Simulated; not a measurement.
# B4Lu2, revPBE: a self-consistent calculation at fixed positions

Program: an electronic-structure code (development build), plane waves with its own PAW datasets. The cell is strained, with displaced atoms. It was generated, and needn't be a real material.

## Input

Lengths are in Å, energies in eV and positions fractional. Keys for the starting density, mixing and convergence are left out.

```yaml
crystal:
  lattice:
    - [3.301541, 0.095363, -3.689235]
    - [-1.620785, 2.766218, -0.046045]
    - [3.295136, -0.029812, 3.683629]
  atoms:
    - { symbol: B, position: [0.437511, 0.659754, 0.922138] }
    - { symbol: B, position: [0.90203, 0.664502, 0.391952] }
    - { symbol: B, position: [0.122278, 0.359499, 0.597033] }
    - { symbol: B, position: [0.585992, 0.333688, 0.091626] }
    - { symbol: Lu, position: [0.989979, 0.959019, 0.023971] }
    - { symbol: Lu, position: [0.490256, 0.00277, 0.497131] }
kpoints:
  mp_grid: { grid: [4, 6, 4], shift: [0.0, 0.0, 0.5] }
magnetization:
  spin_polarized: false
scf:
  occupations: { method: gaussian, width: 0.0344 }
  lower_state_search: "off"
hamiltonian:
  pseudopotentials: { kind: paw }
  xc: revpbe
basis:
  ecutwfc: 420
```

## Result

- Free energy: -30112.3650 eV per cell, -5018.7275 eV per atom (its zero depends on the PAW datasets)
- Energy extrapolated to zero smearing: -30112.3644 eV per cell
- Valence electrons: 62
- k-points at the start of the run: 48
- Spin: not polarised

Electrons near each atom are the smooth valence density's integral over a sphere (radii in Å: B 1.15, Lu 1.40). The spheres may overlap, only waves up to 11 Å⁻¹ are summed, and the values aren't ionic charges.

| Atom | Electrons |
|---|---|
| B 1 | 3.11 |
| B 2 | 3.03 |
| B 3 | 2.95 |
| B 4 | 3.17 |
| Lu 5 | 23.26 |
| Lu 6 | 23.25 |

Long-wave Fourier components of the smooth valence density, as the integral over the cell of the density times exp(-iG·r), in electrons:

| h k l | d, Å | Re | Im |
|---|---|---|---|
| 1 0 0 | 4.562 | -0.55 | 0.06 |
| 0 0 1 | 4.481 | 0.04 | -3.80 |
| 1 0 -1 | 3.685 | 30.6 | 5.48 |
| 0 1 -1 | 2.970 | -1.53 | 7.41 |
| 1 -1 0 | 2.909 | 0.22 | -4.65 |
| 1 0 1 | 2.862 | 31.3 | 0.06 |
| 1 -1 1 | 2.812 | 29.2 | -3.91 |
| 0 1 0 | 2.781 | 29.5 | 3.99 |
| 2 0 0 | 2.281 | 29.4 | 3.31 |
| 2 0 -1 | 2.273 | -0.13 | 2.44 |
| 1 1 -1 | 2.257 | 28.2 | 6.51 |
| 0 1 -2 | 2.253 | 27.6 | 6.58 |
| 1 0 -2 | 2.242 | -1.00 | 4.40 |
| 0 0 2 | 2.240 | 28.4 | -3.64 |

This state isn't known to be the ground state.
